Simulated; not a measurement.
# CH3Br, PBE: a self-consistent calculation at fixed positions

Program: an electronic-structure code (development build), plane waves with its own PAW datasets. The system is an isolated atom, molecule or cluster in a periodic box.

## Input

Lengths are in Å, energies in eV and positions fractional. Keys for the starting density, mixing and convergence are left out.

```yaml
crystal:
  lattice:
    - [12.616148, 0.0, 0.0]
    - [0.0, 13.273953, 0.0]
    - [0.0, 0.0, 12.388902]
  atoms:
    - { symbol: C, position: [0.507774387, 0.451142221, 0.483169906] }
    - { symbol: H, position: [0.568621864, 0.428237369, 0.439290774] }
    - { symbol: Br, position: [0.519876175, 0.589999281, 0.516044026] }
    - { symbol: H, position: [0.507302741, 0.410000719, 0.560709226] }
    - { symbol: H, position: [0.431378136, 0.441481299, 0.441230703] }
kpoints:
  mp_grid: { grid: [1, 1, 1], shift: [0.0, 0.0, 0.0] }
magnetization:
  spin_polarized: false
scf:
  occupations: { method: fixed }
  lower_state_search: "off"
hamiltonian:
  pseudopotentials: { kind: paw }
  xc: pbe
basis:
  ecutwfc: 420
```

## Result

- Free energy: -3082.2654 eV per cell, -616.4531 eV per atom (its zero depends on the PAW datasets)
- Valence electrons: 14
- k-points at the start of the run: 1
- Spin: not polarised

Electrons near each atom are the smooth valence density's integral over a sphere (radii in Å: C 1.06, H 0.66, Br 1.40). The spheres may overlap, only waves up to 11 Å⁻¹ are summed, and the values aren't ionic charges.

| Atom | Electrons |
|---|---|
| C 1 | 4.54 |
| H 2 | 1.01 |
| Br 3 | 6.23 |
| H 4 | 0.86 |
| H 5 | 0.86 |

Long-wave Fourier components of the smooth valence density, as its integral over the cell times exp(-iG·r), in electrons:

| h k l | d, Å | Re | Im |
|---|---|---|---|
| 0 1 0 | 13.274 | -12.0 | 1.26 |
| 1 0 0 | 12.616 | -13.2 | 1.07 |
| 0 0 1 | 12.389 | -13.2 | -0.06 |
| 1 1 0 | 9.145 | 11.0 | -2.04 |
| 1 -1 0 | 9.145 | 11.6 | 0.28 |
| 0 1 1 | 9.057 | 10.7 | -1.05 |
| 0 1 -1 | 9.057 | 11.8 | -1.33 |
| 1 0 1 | 8.839 | 12.3 | -0.98 |
| 1 0 -1 | 8.839 | 12.5 | -1.04 |
| 1 1 1 | 7.357 | -9.77 | 1.77 |
| 1 1 -1 | 7.357 | -10.9 | 2.08 |
| 1 -1 1 | 7.357 | -11.4 | -0.32 |
| 1 -1 -1 | 7.357 | -10.5 | -0.20 |
| 0 2 0 | 6.637 | 7.01 | -1.31 |

This state isn't known to be the ground state.
